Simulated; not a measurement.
# Si2Mo10C4, PBE: a self-consistent calculation at fixed positions

Program: an electronic-structure code (development build), plane waves with its own PAW datasets. The cell is a known structure type with other elements put in, then strained and with its atoms displaced. It was generated, and needn't be a real material.

## Input

Lengths are in Å, energies in eV and positions fractional. Keys for the starting density, mixing and convergence are left out.

```yaml
crystal:
  lattice:
    - [0.026925, 6.059598, 0.040213]
    - [6.080365, 0.026925, 0.106914]
    - [2.955568, 3.006373, -5.533889]
  atoms:
    - { symbol: Si, position: [0.259828, 0.2535, 0.519088] }
    - { symbol: Si, position: [0.81604, 0.799475, 0.451268] }
    - { symbol: Mo, position: [0.846666, 0.294818, 0.667912] }
    - { symbol: Mo, position: [0.268987, 0.491313, 0.715225] }
    - { symbol: Mo, position: [0.481888, 0.941693, 0.717271] }
    - { symbol: Mo, position: [0.978148, 0.80197, 0.733683] }
    - { symbol: Mo, position: [0.712339, 0.518709, 0.25501] }
    - { symbol: Mo, position: [0.183632, 0.708434, 0.308549] }
    - { symbol: Mo, position: [0.044067, 0.152649, 0.276175] }
    - { symbol: Mo, position: [0.558065, 0.995752, 0.239091] }
    - { symbol: Mo, position: [0.973598, 0.020876, 0.983102] }
    - { symbol: Mo, position: [0.492307, 0.512254, 0.036512] }
    - { symbol: C, position: [0.862338, 0.342297, 0.988961] }
    - { symbol: C, position: [0.34619, 0.140801, 0.98612] }
    - { symbol: C, position: [0.063004, 0.611259, 0.027468] }
    - { symbol: C, position: [0.653093, 0.89337, 0.996214] }
kpoints:
  mp_grid: { grid: [4, 4, 3], shift: [0.0, 0.0, 0.0] }
magnetization:
  spin_polarized: false
scf:
  occupations: { method: fermi_dirac }
  lower_state_search: "off"
hamiltonian:
  pseudopotentials: { kind: paw }
  xc: pbe
basis:
  ecutwfc: 420
```

## Result

- Free energy: -51827.5840 eV per cell, -3239.2240 eV per atom (its zero depends on the PAW datasets)
- Energy extrapolated to zero smearing: -51827.4135 eV per cell
- Valence electrons: 164
- k-points at the start of the run: 26
- Spin: not polarised

Electrons near each atom are the smooth valence density's integral over a sphere (radii in Å: Si 1.40, Mo 1.40, C 1.06). The spheres may overlap, only waves up to 11 Å⁻¹ are summed, and the values aren't ionic charges.

| Atom | Electrons |
|---|---|
| Si 1 | 4.18 |
| Si 2 | 4.68 |
| Mo 3 | 12.87 |
| Mo 4 | 12.86 |
| Mo 5 | 12.66 |
| Mo 6 | 13.03 |
| Mo 7 | 13.14 |
| Mo 8 | 13.06 |
| Mo 9 | 13.17 |
| Mo 10 | 13.30 |
| Mo 11 | 13.64 |
| Mo 12 | 12.92 |
| C 13 | 3.83 |
| C 14 | 3.66 |
| C 15 | 3.84 |
| C 16 | 4.08 |

Long-wave Fourier components of the smooth valence density, as its integral over the cell times exp(-iG·r), in electrons:

| h k l | d, Å | Re | Im |
|---|---|---|---|
| 0 0 1 | 5.604 | 13.3 | -3.08 |
| 0 1 0 | 5.423 | 4.58 | 4.80 |
| 1 0 0 | 5.359 | 9.75 | 2.28 |
| 1 0 1 | 5.301 | 0.21 | 10.6 |
| 0 1 1 | 5.266 | 2.77 | 0.06 |
| 1 1 1 | 4.309 | -6.17 | -3.86 |
| 1 -1 0 | 4.273 | -1.88 | 9.62 |
| 1 1 0 | 3.474 | 11.9 | -0.39 |
| 1 -1 1 | 3.423 | 10.2 | -4.14 |
| 1 -1 -1 | 3.373 | 22.0 | 5.45 |
| 1 1 2 | 3.361 | 8.26 | 3.87 |
| 0 1 -1 | 3.234 | 1.93 | -0.81 |
| 1 0 -1 | 3.199 | -7.49 | -0.29 |
| 1 0 2 | 3.162 | 5.51 | 10.8 |

This state isn't known to be the ground state.
